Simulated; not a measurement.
# CuO2Ca2Br2, PBE: a self-consistent calculation at fixed positions

Program: an electronic-structure code (development build), plane waves with its own PAW datasets. The cell is disordered. It was generated, and needn't be a real material.

## Input

Lengths are in Å, energies in eV and positions fractional. Keys for the starting density, mixing and convergence are left out.

```yaml
crystal:
  lattice:
    - [4.969685, 0.230751, 0.419138]
    - [-0.702254, 4.556964, -0.245388]
    - [-0.353086, 0.06555, 5.74683]
  atoms:
    - { symbol: Cu, position: [0.385396, 0.466808, 0.781889] }
    - { symbol: O, position: [0.594591, 0.70995, 0.474387] }
    - { symbol: O, position: [0.762855, 0.502877, 0.001812] }
    - { symbol: Ca, position: [0.001807, 0.916528, 0.762028] }
    - { symbol: Ca, position: [0.505536, 0.016256, 0.114577] }
    - { symbol: Br, position: [0.975898, 0.786416, 0.268494] }
    - { symbol: Br, position: [0.132406, 0.318247, 0.392586] }
kpoints:
  mp_grid: { grid: [4, 4, 3], shift: [0.5, 0.5, 0.5] }
magnetization:
  spin_polarized: false
scf:
  occupations: { method: fermi_dirac }
  lower_state_search: "off"
hamiltonian:
  pseudopotentials: { kind: paw }
  xc: pbe
basis:
  ecutwfc: 420
```

## Result

- Free energy: -16957.9539 eV per cell, -2422.5648 eV per atom (its zero depends on the PAW datasets)
- Energy extrapolated to zero smearing: -16957.9041 eV per cell
- Valence electrons: 65
- k-points at the start of the run: 24
- Spin: not polarised

Electrons near each atom are the smooth valence density's integral over a sphere (radii in Å: Cu 1.40, O 0.95, Ca 1.40, Br 1.40). The spheres may overlap, only waves up to 11 Å⁻¹ are summed, and the values aren't ionic charges.

| Atom | Electrons |
|---|---|
| Cu 1 | 18.26 |
| O 2 | 5.45 |
| O 3 | 5.48 |
| Ca 4 | 8.45 |
| Ca 5 | 8.48 |
| Br 6 | 6.32 |
| Br 7 | 6.23 |

Long-wave Fourier components of the smooth valence density, as its integral over the cell times exp(-iG·r), in electrons:

| h k l | d, Å | Re | Im |
|---|---|---|---|
| 0 0 1 | 5.754 | 5.32 | 10.1 |
| 1 0 0 | 4.961 | -8.67 | -5.53 |
| 0 1 0 | 4.587 | -10.3 | 5.06 |
| 1 0 1 | 3.795 | 4.97 | -3.07 |
| 1 0 -1 | 3.721 | -14.4 | 7.92 |
| 0 1 -1 | 3.641 | -2.32 | 10.1 |
| 1 -1 0 | 3.569 | 19.0 | 2.30 |
| 0 1 1 | 3.535 | 1.15 | -16.6 |
| 1 1 0 | 3.198 | 3.50 | 8.69 |
| 1 -1 1 | 3.085 | -11.0 | 10.4 |
| 1 -1 -1 | 2.983 | -1.02 | -26.8 |
| 0 0 2 | 2.877 | -11.1 | 5.36 |
| 1 1 -1 | 2.805 | 12.8 | -14.5 |
| 1 1 1 | 2.785 | -10.9 | 20.6 |

This state isn't known to be the ground state.
